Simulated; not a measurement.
# Eu2Tb2Zn2Te6, PBEsol: a self-consistent calculation at fixed positions

Program: an electronic-structure code (development build), plane waves with its own PAW datasets. The cell is a slab in vacuum. It was generated, and needn't be a real material.

## Input

Lengths are in Å, energies in eV and positions fractional. Keys for the starting density, mixing and convergence are left out.

```yaml
crystal:
  lattice:
    - [11.561885, 0.0, 0.0]
    - [0.058242, 8.458816, 0.0]
    - [0.0, 0.0, 20.36963979]
  atoms:
    - { symbol: Eu, position: [0.74774, 0.489336, 0.41728769] }
    - { symbol: Eu, position: [0.249136, 0.607937, 0.52319777] }
    - { symbol: Tb, position: [0.00698, 0.113415, 0.57928538] }
    - { symbol: Tb, position: [0.491652, 0.108719, 0.57986145] }
    - { symbol: Zn, position: [0.741669, 0.974699, 0.4822003] }
    - { symbol: Zn, position: [0.242755, 0.119023, 0.46899696] }
    - { symbol: Te, position: [0.931154, 0.810708, 0.49668061] }
    - { symbol: Te, position: [0.436986, 0.281615, 0.44779605] }
    - { symbol: Te, position: [0.058585, 0.281467, 0.44922401] }
    - { symbol: Te, position: [0.551011, 0.806506, 0.49779734] }
    - { symbol: Te, position: [0.748374, 0.240892, 0.55890936] }
    - { symbol: Te, position: [0.271935, 0.997225, 0.58271231] }
kpoints:
  mp_grid: { grid: [2, 2, 1], shift: [0.5, 0.0, 0.0] }
magnetization:
  spin_polarized: false
scf:
  occupations: { method: fermi_dirac }
  lower_state_search: "off"
hamiltonian:
  pseudopotentials: { kind: paw }
  xc: pbesol
efield:
  axis: 3
  dipole_correction: true
basis:
  ecutwfc: 420
```

## Result

- Free energy: -84954.1108 eV per cell, -7079.5092 eV per atom (its zero depends on the PAW datasets)
- Energy extrapolated to zero smearing: -84952.2059 eV per cell
- Valence electrons: 192
- k-points at the start of the run: 2
- Spin: not polarised

Electrons near each atom are the smooth valence density's integral over a sphere (radii in Å: Eu 1.40, Tb 1.40, Zn 1.40, Te 1.40). The spheres may overlap, only waves up to 11 Å⁻¹ are summed, and the values aren't ionic charges.

| Atom | Electrons |
|---|---|
| Eu 1 | 14.66 |
| Eu 2 | 14.64 |
| Tb 3 | 16.82 |
| Tb 4 | 16.92 |
| Zn 5 | 11.09 |
| Zn 6 | 11.19 |
| Te 7 | 14.11 |
| Te 8 | 14.09 |
| Te 9 | 14.13 |
| Te 10 | 14.10 |
| Te 11 | 14.13 |
| Te 12 | 14.29 |

Long-wave Fourier components of the smooth valence density, as its integral over the cell times exp(-iG·r), in electrons:

| h k l | d, Å | Re | Im |
|---|---|---|---|
| 0 0 1 | 20.370 | -177 | 11.4 |
| 1 0 0 | 11.562 | -3.01 | -1.85 |
| 0 0 2 | 10.185 | 139 | -18.0 |
| 1 0 1 | 10.055 | 10.8 | 0.62 |
| 1 0 -1 | 10.055 | -5.65 | 2.79 |
| 0 1 0 | 8.459 | 39.7 | -35.7 |
| 0 1 1 | 7.812 | -32.5 | 54.6 |
| 0 1 -1 | 7.812 | -40.0 | 5.35 |
| 1 0 2 | 7.642 | -14.5 | 0.48 |
| 1 0 -2 | 7.642 | 11.5 | -3.18 |
| 1 1 0 | 6.849 | -8.26 | -10.5 |
| 1 -1 0 | 6.804 | 3.78 | -7.65 |
| 0 0 3 | 6.790 | -87.1 | 17.5 |
| 0 1 2 | 6.507 | 21.7 | -55.4 |

This state isn't known to be the ground state.
